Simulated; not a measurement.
# MoO6CoBa2, r2SCAN: a self-consistent calculation at fixed positions

Program: an electronic-structure code (development build), plane waves with its own PAW datasets. The cell is a known structure type with other elements put in, at an estimated volume. It was generated, and needn't be a real material.

## Input

Lengths are in Å, energies in eV and positions fractional. Keys for the starting density, mixing and convergence are left out.

```yaml
crystal:
  lattice:
    - [0.0, 4.014831, 4.014831]
    - [4.014831, 0.0, 4.014831]
    - [4.014831, 4.014831, 0.0]
  atoms:
    - { symbol: Mo, position: [0.0, 0.0, 0.0] }
    - { symbol: O, position: [0.75, 0.25, 0.25] }
    - { symbol: O, position: [0.25, 0.75, 0.25] }
    - { symbol: O, position: [0.25, 0.75, 0.75] }
    - { symbol: O, position: [0.75, 0.25, 0.75] }
    - { symbol: O, position: [0.25, 0.25, 0.75] }
    - { symbol: O, position: [0.75, 0.75, 0.25] }
    - { symbol: Co, position: [0.5, 0.5, 0.5] }
    - { symbol: Ba, position: [0.25, 0.25, 0.25] }
    - { symbol: Ba, position: [0.75, 0.75, 0.75] }
kpoints:
  mp_grid: { grid: [4, 4, 4], shift: [0.0, 0.0, 0.0] }
magnetization:
  spin_polarized: false
scf:
  occupations: { method: fermi_dirac, width: 0.0818 }
  lower_state_search: "off"
hamiltonian:
  pseudopotentials: { kind: paw }
  xc: r2scan
basis:
  ecutwfc: 500
```

## Result

- Free energy: -25447.6356 eV per cell, -2544.7636 eV per atom (its zero depends on the PAW datasets)
- Energy extrapolated to zero smearing: -25447.5607 eV per cell
- Valence electrons: 87
- k-points at the start of the run: 8
- Spin: not polarised

Electrons near each atom are the smooth valence density's integral over a sphere (radii in Å: Mo 1.40, O 0.95, Co 1.39, Ba 1.40). The spheres may overlap, only waves up to 11 Å⁻¹ are summed, and the values aren't ionic charges.

| Atom | Electrons |
|---|---|
| Mo 1 | 13.03 |
| O 2 | 5.71 |
| O 3 | 5.71 |
| O 4 | 5.71 |
| O 5 | 5.71 |
| O 6 | 5.71 |
| O 7 | 5.71 |
| Co 8 | 17.00 |
| Ba 9 | 7.39 |
| Ba 10 | 7.39 |

Long-wave Fourier components of the smooth valence density, as its integral over the cell times exp(-iG·r), in electrons:

| h k l | d, Å | Re | Im |
|---|---|---|---|
| 0 0 1 | 4.636 | -4.27 | 0.00 |
| 0 1 0 | 4.636 | -4.27 | 0.00 |
| 1 0 0 | 4.636 | -4.27 | 0.00 |
| 1 1 1 | 4.636 | -4.27 | 0.00 |
| 0 1 1 | 4.015 | 23.3 | 0.00 |
| 1 0 1 | 4.015 | 23.3 | 0.00 |
| 1 1 0 | 4.015 | 23.3 | 0.00 |
| 0 1 -1 | 2.839 | 16.6 | 0.00 |
| 1 0 -1 | 2.839 | 16.6 | 0.00 |
| 1 1 2 | 2.839 | 16.6 | 0.00 |
| 1 -1 0 | 2.839 | 16.6 | 0.00 |
| 1 2 1 | 2.839 | 16.6 | 0.00 |
| 2 1 1 | 2.839 | 16.6 | 0.00 |
| 0 1 2 | 2.421 | -5.23 | 0.00 |

This state isn't known to be the ground state.
